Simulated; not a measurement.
# Cr2SAs2, a composed functional: a self-consistent calculation at fixed positions

Program: an electronic-structure code (development build), plane waves with its own PAW datasets. The cell is a known structure type with other elements put in, then strained and with its atoms displaced. It was generated, and needn't be a real material.

## Input

Lengths are in Å, energies in eV and positions fractional. Keys for the starting density, mixing and convergence are left out.

```yaml
crystal:
  lattice:
    - [1.957318, 3.308005, -0.001071]
    - [-1.985954, 3.324538, 0.079634]
    - [-0.139524, 0.078415, 7.054302]
  atoms:
    - { symbol: Cr, position: [0.329303, 0.338679, 0.286081], spin: 3.0 }
    - { symbol: Cr, position: [0.672424, 0.669847, 0.699489], spin: 3.0 }
    - { symbol: S, position: [0.023701, 0.977827, 0.995557] }
    - { symbol: As, position: [0.331049, 0.326983, 0.645067] }
    - { symbol: As, position: [0.677347, 0.653741, 0.369343] }
kpoints:
  mp_grid: { grid: [5, 5, 3], shift: [0, 0, 0] }
magnetization:
  spin_polarized: true
scf:
  occupations: { method: fermi_dirac }
hamiltonian:
  pseudopotentials: { kind: paw }
  xc:
    exchange: pbe
    correlation: pbe
    exx: { coeff: 0.358, omega: 0.147 }
basis:
  ecutwfc: 420
```

## Result

- Free energy: -17369.1470 eV per cell, -3473.8294 eV per atom (its zero depends on the PAW datasets)
- Energy extrapolated to zero smearing: -17369.1332 eV per cell
- Valence electrons: 64
- k-points at the start of the run: 38
- Spin: collinear
- Total spin moment of the cell: about 5.8 μB

Electrons near each atom are the smooth valence density's integral over a sphere (radii in Å: Cr 1.40, S 1.32, As 1.40). The spheres may overlap, only waves up to 11 Å⁻¹ are summed, and the values aren't ionic charges. The spin moments are the program's own, from other spheres that don't overlap.

| Atom | Electrons | Spin moment, μB |
|---|---|---|
| Cr 1 | 13.46 | 3.13 |
| Cr 2 | 13.71 | 2.88 |
| S 3 | 5.06 | -0.33 |
| As 4 | 14.48 | -0.22 |
| As 5 | 14.54 | -0.24 |

Long-wave Fourier components of the smooth valence density, as its integral over the cell times exp(-iG·r), in electrons:

| h k l | d, Å | Re | Im |
|---|---|---|---|
| 0 0 1 | 7.049 | -19.5 | 0.64 |
| 0 0 2 | 3.524 | -17.6 | -1.11 |
| 0 1 0 | 3.399 | -18.3 | 0.10 |
| 1 0 0 | 3.376 | -16.4 | -0.08 |
| 1 1 0 | 3.316 | -18.4 | -0.14 |
| 0 1 1 | 3.119 | 9.81 | 0.51 |
| 1 0 -1 | 3.072 | 13.6 | -1.59 |
| 1 1 1 | 3.027 | 14.4 | 0.39 |
| 1 0 1 | 3.018 | 8.79 | -2.30 |
| 0 1 -1 | 3.008 | 14.4 | -1.73 |
| 1 1 -1 | 2.974 | 9.66 | 2.48 |
| 0 1 2 | 2.505 | 2.91 | 1.69 |
| 1 0 -2 | 2.466 | 17.1 | 0.84 |
| 1 1 2 | 2.443 | 17.4 | -0.83 |

This state isn't known to be the ground state.
